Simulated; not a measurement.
# SeTe4, PBE: a self-consistent calculation at fixed positions

Program: an electronic-structure code (development build), plane waves with its own PAW datasets. The cell is a known structure type with other elements put in, at an estimated volume. It was generated, and needn't be a real material.

## Input

Lengths are in Å, energies in eV and positions fractional. Keys for the starting density, mixing and convergence are left out.

```yaml
crystal:
  lattice:
    - [0.0, 5.695534, 0.0]
    - [5.695534, 0.0, 0.0]
    - [2.847767, 2.847767, -5.667597]
  atoms:
    - { symbol: Se, position: [0.0, 0.0, 0.0] }
    - { symbol: Te, position: [0.5, 0.0, 0.0] }
    - { symbol: Te, position: [0.0, 0.5, 0.0] }
    - { symbol: Te, position: [0.2277, 0.2277, 0.5446] }
    - { symbol: Te, position: [0.7723, 0.7723, 0.4554] }
kpoints:
  mp_grid: { grid: [4, 4, 3], shift: [0.5, 0.5, 0.5] }
magnetization:
  spin_polarized: false
scf:
  occupations: { method: fermi_dirac }
  lower_state_search: "off"
hamiltonian:
  pseudopotentials: { kind: paw }
  xc: pbe
basis:
  ecutwfc: 420
```

## Result

- Free energy: -33385.1091 eV per cell, -6677.0218 eV per atom (its zero depends on the PAW datasets)
- Energy extrapolated to zero smearing: -33384.9694 eV per cell
- Valence electrons: 80
- k-points at the start of the run: 16
- Spin: not polarised

Electrons near each atom are the smooth valence density's integral over a sphere (radii in Å: Se 1.40, Te 1.40). The spheres may overlap, only waves up to 11 Å⁻¹ are summed, and the values aren't ionic charges.

| Atom | Electrons |
|---|---|
| Se 1 | 15.06 |
| Te 2 | 13.87 |
| Te 3 | 13.87 |
| Te 4 | 13.90 |
| Te 5 | 13.90 |

Long-wave Fourier components of the smooth valence density, as its integral over the cell times exp(-iG·r), in electrons:

| h k l | d, Å | Re | Im |
|---|---|---|---|
| 0 0 1 | 5.668 | 15.0 | 0.00 |
| 0 1 0 | 5.089 | 17.1 | 0.00 |
| 0 1 1 | 5.089 | 17.1 | 0.00 |
| 1 0 0 | 5.089 | 17.1 | 0.00 |
| 1 0 1 | 5.089 | 17.1 | 0.00 |
| 1 1 1 | 4.027 | 12.5 | 0.00 |
| 1 -1 0 | 4.027 | 12.5 | 0.00 |
| 1 1 0 | 3.283 | -27.9 | 0.00 |
| 1 -1 1 | 3.283 | -27.9 | 0.00 |
| 1 -1 -1 | 3.283 | -27.9 | 0.00 |
| 1 1 2 | 3.283 | -27.9 | 0.00 |
| 0 1 2 | 3.149 | 3.09 | 0.00 |
| 0 1 -1 | 3.149 | 3.09 | 0.00 |
| 1 0 2 | 3.149 | 3.09 | 0.00 |

This state isn't known to be the ground state.
